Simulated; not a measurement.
# Sr2, a composed functional: a self-consistent calculation at fixed positions

Program: an electronic-structure code (development build), plane waves with its own PAW datasets. The cell is a known structure type with other elements put in, at an estimated volume. It was generated, and needn't be a real material.

## Input

Lengths are in Å, energies in eV and positions fractional. Keys for the starting density, mixing and convergence are left out.

```yaml
crystal:
  lattice:
    - [1.908136, 3.304985, 0.0]
    - [-1.908136, 3.304985, 0.0]
    - [0.0, 0.0, 6.047143]
  atoms:
    - { symbol: Sr, position: [0.33333, 0.33334, 0.25] }
    - { symbol: Sr, position: [0.66666, 0.66667, 0.75] }
kpoints:
  mp_grid: { grid: [3, 3, 2], shift: [0, 0, 0] }
magnetization:
  spin_polarized: false
scf:
  occupations: { method: fermi_dirac, width: 0.0159 }
hamiltonian:
  pseudopotentials: { kind: paw }
  xc:
    exchange: pbe
    correlation: pbe
    exx: [{ coeff: 0.236, omega: 0.599 }, { coeff: 0.108 }]
basis:
  ecutwfc: 420
```

## Result

The hybrid ran on the mesh above. Its free energy and density were then corrected to a 5×5×3 mesh, by adding the change that a PBE run showed between the two meshes.

- Free energy: -7092.1418 eV per cell, -3546.0709 eV per atom (its zero depends on the PAW datasets)
- Valence electrons: 20
- k-points at the start of the run: 6
- Spin: not polarised

Electrons near each atom are the smooth valence density's integral over a sphere (radii in Å: Sr 1.40). The spheres may overlap, only waves up to 11 Å⁻¹ are summed, and the values aren't ionic charges.

| Atom | Electrons |
|---|---|
| Sr 1 | 8.08 |
| Sr 2 | 8.08 |

Long-wave Fourier components of the smooth valence density, as its integral over the cell times exp(-iG·r), in electrons:

| h k l | d, Å | Re | Im |
|---|---|---|---|
| 1 0 0 | 3.305 | -4.95 | 0.00 |
| 0 1 0 | 3.305 | -4.95 | 0.00 |
| 1 1 0 | 3.305 | -4.95 | 0.00 |
| 0 0 2 | 3.024 | -9.24 | 0.00 |
| 0 1 1 | 2.900 | -7.64 | 0.00 |
| 0 1 -1 | 2.900 | 7.64 | 0.00 |
| 1 0 1 | 2.900 | -7.64 | 0.00 |
| 1 0 -1 | 2.900 | 7.64 | 0.00 |
| 1 1 1 | 2.900 | 7.64 | 0.00 |
| 1 1 -1 | 2.900 | -7.64 | 0.00 |
| 0 1 2 | 2.231 | 3.00 | 0.00 |
| 0 1 -2 | 2.231 | 3.00 | 0.00 |
| 1 0 2 | 2.231 | 3.00 | 0.00 |
| 1 0 -2 | 2.231 | 3.00 | 0.00 |

This state isn't known to be the ground state.
